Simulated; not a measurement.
# Ge2CaCu2, revPBE with spin-orbit coupling: a self-consistent calculation at fixed positions

Program: an electronic-structure code (development build), plane waves with its own PAW datasets. The cell is a known structure type with other elements put in, at an estimated volume. It was generated, and needn't be a real material.

## Input

Lengths are in Å, energies in eV and positions fractional. Keys for the starting density, mixing and convergence are left out.

```yaml
crystal:
  lattice:
    - [0.0, 4.19028, 0.0]
    - [4.19028, 0.0, 0.0]
    - [2.09514, 2.09514, -5.399589]
  atoms:
    - { symbol: Ge, position: [0.386, 0.386, 0.228] }
    - { symbol: Ge, position: [0.614, 0.614, 0.772] }
    - { symbol: Ca, position: [0.0, 0.0, 0.0] }
    - { symbol: Cu, position: [0.75, 0.25, 0.5], spin: 1, spin_axis: [0.34017, 0.34017, -0.87668] }
    - { symbol: Cu, position: [0.25, 0.75, 0.5], spin: 1, spin_axis: [0.34017, 0.34017, -0.87668] }
kpoints:
  mp_grid: { grid: [5, 5, 4], shift: [0.5, 0.5, 0.5] }
magnetization:
  noncollinear: true
  spin_orbit: true
scf:
  occupations: { method: fermi_dirac }
hamiltonian:
  pseudopotentials: { kind: paw_fr }
  xc: revpbe
basis:
  ecutwfc: 420
```

## Result

- Free energy: -23678.5325 eV per cell, -4735.7065 eV per atom (its zero depends on the PAW datasets)
- Energy extrapolated to zero smearing: -23678.4992 eV per cell
- Valence electrons: 76
- k-points at the start of the run: 30
- Spin: spinor wavefunctions, with every site's spin moment under 0.01 μB

Electrons near each atom are the smooth valence density's integral over a sphere (radii in Å: Ge 1.40, Ca 1.40, Cu 1.40). The spheres may overlap, only waves up to 11 Å⁻¹ are summed, and the values aren't ionic charges.

| Atom | Electrons |
|---|---|
| Ge 1 | 13.12 |
| Ge 2 | 13.12 |
| Ca 3 | 8.38 |
| Cu 4 | 18.52 |
| Cu 5 | 18.52 |

Long-wave Fourier components of the smooth valence density, as its integral over the cell times exp(-iG·r), in electrons:

| h k l | d, Å | Re | Im |
|---|---|---|---|
| 0 0 1 | 5.400 | -23.3 | 0.00 |
| 0 1 0 | 3.906 | -9.87 | 0.00 |
| 0 1 1 | 3.906 | -9.87 | 0.00 |
| 1 0 0 | 3.906 | -9.87 | 0.00 |
| 1 0 1 | 3.906 | -9.87 | 0.00 |
| 1 1 1 | 2.963 | -4.28 | 0.00 |
| 1 -1 0 | 2.963 | -4.28 | 0.00 |
| 0 1 2 | 2.731 | 15.1 | 0.00 |
| 0 1 -1 | 2.731 | 15.1 | 0.00 |
| 1 0 2 | 2.731 | 15.1 | 0.00 |
| 1 0 -1 | 2.731 | 15.1 | 0.00 |
| 0 0 2 | 2.700 | 15.2 | 0.00 |
| 1 1 0 | 2.598 | 34.4 | 0.00 |
| 1 1 2 | 2.598 | 34.4 | 0.00 |

This state isn't known to be the ground state.
